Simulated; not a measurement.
# Sr2Se2, HSE06: a self-consistent calculation at fixed positions

Program: an electronic-structure code (development build), plane waves with its own PAW datasets. The cell is strained, with displaced atoms. It was generated, and needn't be a real material.

## Input

Lengths are in Å, energies in eV and positions fractional. Keys for the starting density, mixing and convergence are left out.

```yaml
crystal:
  lattice:
    - [-3.176147, 0.018098, 3.174363]
    - [3.17255, -0.000162, 3.170766]
    - [-0.01826, 6.351417, 0.017935]
  atoms:
    - { symbol: Sr, position: [0.009523, 0.999686, 0.017446] }
    - { symbol: Sr, position: [0.499316, 0.461886, 0.554034] }
    - { symbol: Se, position: [0.00648, 0.018853, 0.466993] }
    - { symbol: Se, position: [0.477982, 0.507987, 0.993229] }
kpoints:
  mp_grid: { grid: [3, 3, 2], shift: [0, 0, 0] }
magnetization:
  spin_polarized: false
scf:
  occupations: { method: fermi_dirac }
hamiltonian:
  pseudopotentials: { kind: paw }
  xc: hse06
basis:
  ecutwfc: 420
```

## Result

The hybrid ran on the mesh above. Its free energy and density were then corrected to a 4×4×3 mesh, by adding the change that a PBE run showed between the two meshes.

- Free energy: -18043.0569 eV per cell, -4510.7642 eV per atom (its zero depends on the PAW datasets)
- Valence electrons: 52
- k-points at the start of the run: 10
- Spin: not polarised

Electrons near each atom are the smooth valence density's integral over a sphere (radii in Å: Sr 1.40, Se 1.40). The spheres may overlap, only waves up to 11 Å⁻¹ are summed, and the values aren't ionic charges.

| Atom | Electrons |
|---|---|
| Sr 1 | 8.01 |
| Sr 2 | 8.02 |
| Se 3 | 15.12 |
| Se 4 | 15.14 |

Long-wave Fourier components of the smooth valence density, as the integral over the cell of the density times exp(-iG·r), in electrons:

| h k l | d, Å | Re | Im |
|---|---|---|---|
| 0 0 1 | 6.351 | 0.69 | -0.64 |
| 1 0 0 | 4.490 | 0.11 | -2.85 |
| 0 1 0 | 4.485 | 0.10 | -2.49 |
| 1 0 1 | 3.681 | -13.4 | -7.14 |
| 0 1 -1 | 3.664 | -13.6 | 8.88 |
| 0 1 1 | 3.664 | -13.4 | -2.19 |
| 1 0 -1 | 3.653 | -13.3 | 4.05 |
| 0 0 2 | 3.176 | 30.4 | 1.46 |
| 1 -1 0 | 3.174 | 32.2 | 1.58 |
| 1 1 0 | 3.172 | 32.3 | 0.10 |
| 1 -1 1 | 2.846 | 0.79 | 1.11 |
| 1 1 1 | 2.845 | -0.10 | 0.62 |
| 1 -1 -1 | 2.833 | 0.01 | 2.59 |
| 1 1 -1 | 2.832 | 1.41 | 2.06 |

This state isn't known to be the ground state.
